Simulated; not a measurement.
# Pb2I4, PBE with spin-orbit coupling: a self-consistent calculation at fixed positions

Program: an electronic-structure code (development build), plane waves with its own PAW datasets. The cell is strained, with displaced atoms. It was generated, and needn't be a real material.

## Input

Lengths are in Å, energies in eV and positions fractional. Keys for the starting density, mixing and convergence are left out.

```yaml
crystal:
  lattice:
    - [4.699576, 0.007461, 0.008951]
    - [-2.343327, 4.11226, -0.001025]
    - [0.027417, 0.012203, 14.426495]
  atoms:
    - { symbol: Pb, position: [0.308936, 0.703693, 0.007683] }
    - { symbol: Pb, position: [0.661404, 0.30364, 0.491924] }
    - { symbol: I, position: [0.386414, 0.683801, 0.370146] }
    - { symbol: I, position: [0.602807, 0.277322, 0.874804] }
    - { symbol: I, position: [0.951187, 0.949133, 0.633731] }
    - { symbol: I, position: [0.996456, 0.00112, 0.135698] }
kpoints:
  mp_grid: { grid: [5, 5, 2], shift: [0.0, 0.5, 0.5] }
magnetization:
  noncollinear: true
  spin_orbit: true
scf:
  occupations: { method: fermi_dirac }
hamiltonian:
  pseudopotentials: { kind: paw_fr }
  xc: pbe
basis:
  ecutwfc: 420
```

## Result

- Free energy: -53957.4000 eV per cell, -8992.9000 eV per atom (its zero depends on the PAW datasets)
- Energy extrapolated to zero smearing: -53957.3999 eV per cell
- Valence electrons: 96
- k-points at the start of the run: 25
- Spin: spinor wavefunctions, with every site's spin moment under 0.01 μB

Electrons near each atom are the smooth valence density's integral over a sphere (radii in Å: Pb 1.40, I 1.40). The spheres may overlap, only waves up to 11 Å⁻¹ are summed, and the values aren't ionic charges.

| Atom | Electrons |
|---|---|
| Pb 1 | 11.84 |
| Pb 2 | 11.82 |
| I 3 | 15.07 |
| I 4 | 15.06 |
| I 5 | 15.04 |
| I 6 | 15.06 |

Long-wave Fourier components of the smooth valence density, as its integral over the cell times exp(-iG·r), in electrons:

| h k l | d, Å | Re | Im |
|---|---|---|---|
| 0 0 1 | 14.426 | 0.20 | -1.78 |
| 0 0 2 | 7.213 | 19.5 | 0.21 |
| 0 0 3 | 4.809 | 0.54 | -1.76 |
| 0 1 0 | 4.116 | 11.4 | 3.13 |
| 1 0 0 | 4.087 | -3.48 | 2.61 |
| 1 -1 0 | 4.076 | 2.22 | -0.51 |
| 0 1 1 | 3.960 | 16.5 | 0.60 |
| 0 1 -1 | 3.956 | -11.3 | -3.16 |
| 1 0 1 | 3.936 | -12.4 | -8.44 |
| 1 0 -1 | 3.928 | 14.9 | -7.83 |
| 1 -1 1 | 3.925 | 13.4 | -3.29 |
| 1 -1 -1 | 3.920 | -19.6 | -1.68 |
| 0 0 4 | 3.607 | -28.6 | 4.24 |
| 0 1 2 | 3.578 | -1.77 | -30.0 |

This state isn't known to be the ground state.
